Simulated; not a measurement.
# Rb2Zn2, r2SCAN: a self-consistent calculation at fixed positions

Program: an electronic-structure code (development build), plane waves with its own PAW datasets. The cell is a known structure type with other elements put in, then strained and with its atoms displaced. It was generated, and needn't be a real material.

## Input

Lengths are in Å, energies in eV and positions fractional. Keys for the starting density, mixing and convergence are left out.

```yaml
crystal:
  lattice:
    - [2.464587, 4.180334, 0.043591]
    - [-2.455737, 4.175224, 0.045965]
    - [-0.003474, 0.075669, 7.1568]
  atoms:
    - { symbol: Rb, position: [0.244391, 0.400322, 0.214626] }
    - { symbol: Rb, position: [0.608402, 0.758018, 0.744077] }
    - { symbol: Zn, position: [0.032537, 0.015786, 0.037651] }
    - { symbol: Zn, position: [0.027458, 0.031826, 0.465129] }
kpoints:
  mp_grid: { grid: [4, 4, 3], shift: [0.5, 0.5, 0.5] }
magnetization:
  spin_polarized: false
scf:
  occupations: { method: fermi_dirac }
  lower_state_search: "off"
hamiltonian:
  pseudopotentials: { kind: paw }
  xc: r2scan
basis:
  ecutwfc: 500
```

## Result

- Free energy: -13205.1104 eV per cell, -3301.2776 eV per atom (its zero depends on the PAW datasets)
- Energy extrapolated to zero smearing: -13205.0634 eV per cell
- Valence electrons: 42
- k-points at the start of the run: 24
- Spin: not polarised

Electrons near each atom are the smooth valence density's integral over a sphere (radii in Å: Rb 1.40, Zn 1.40). The spheres may overlap, only waves up to 11 Å⁻¹ are summed, and the values aren't ionic charges.

| Atom | Electrons |
|---|---|
| Rb 1 | 7.53 |
| Rb 2 | 7.48 |
| Zn 3 | 11.06 |
| Zn 4 | 11.00 |

Long-wave Fourier components of the smooth valence density, as its integral over the cell times exp(-iG·r), in electrons:

| h k l | d, Å | Re | Im |
|---|---|---|---|
| 0 0 1 | 7.156 | 1.33 | -4.89 |
| 1 0 0 | 4.244 | 15.1 | -5.84 |
| 0 1 0 | 4.236 | 15.2 | -0.53 |
| 1 1 0 | 4.177 | 11.2 | -6.30 |
| 1 0 1 | 3.666 | -8.97 | -9.79 |
| 0 1 1 | 3.664 | -9.48 | 0.21 |
| 1 1 1 | 3.641 | 6.03 | -2.70 |
| 1 0 -1 | 3.634 | 9.09 | 6.69 |
| 0 1 -1 | 3.627 | 7.82 | -0.07 |
| 0 0 2 | 3.578 | 6.92 | -2.83 |
| 1 1 -1 | 3.574 | -6.64 | 5.88 |
| 0 1 2 | 2.749 | 16.4 | -2.90 |
| 1 0 2 | 2.749 | 15.2 | -1.78 |
| 1 1 2 | 2.746 | 19.2 | -3.82 |

This state isn't known to be the ground state.
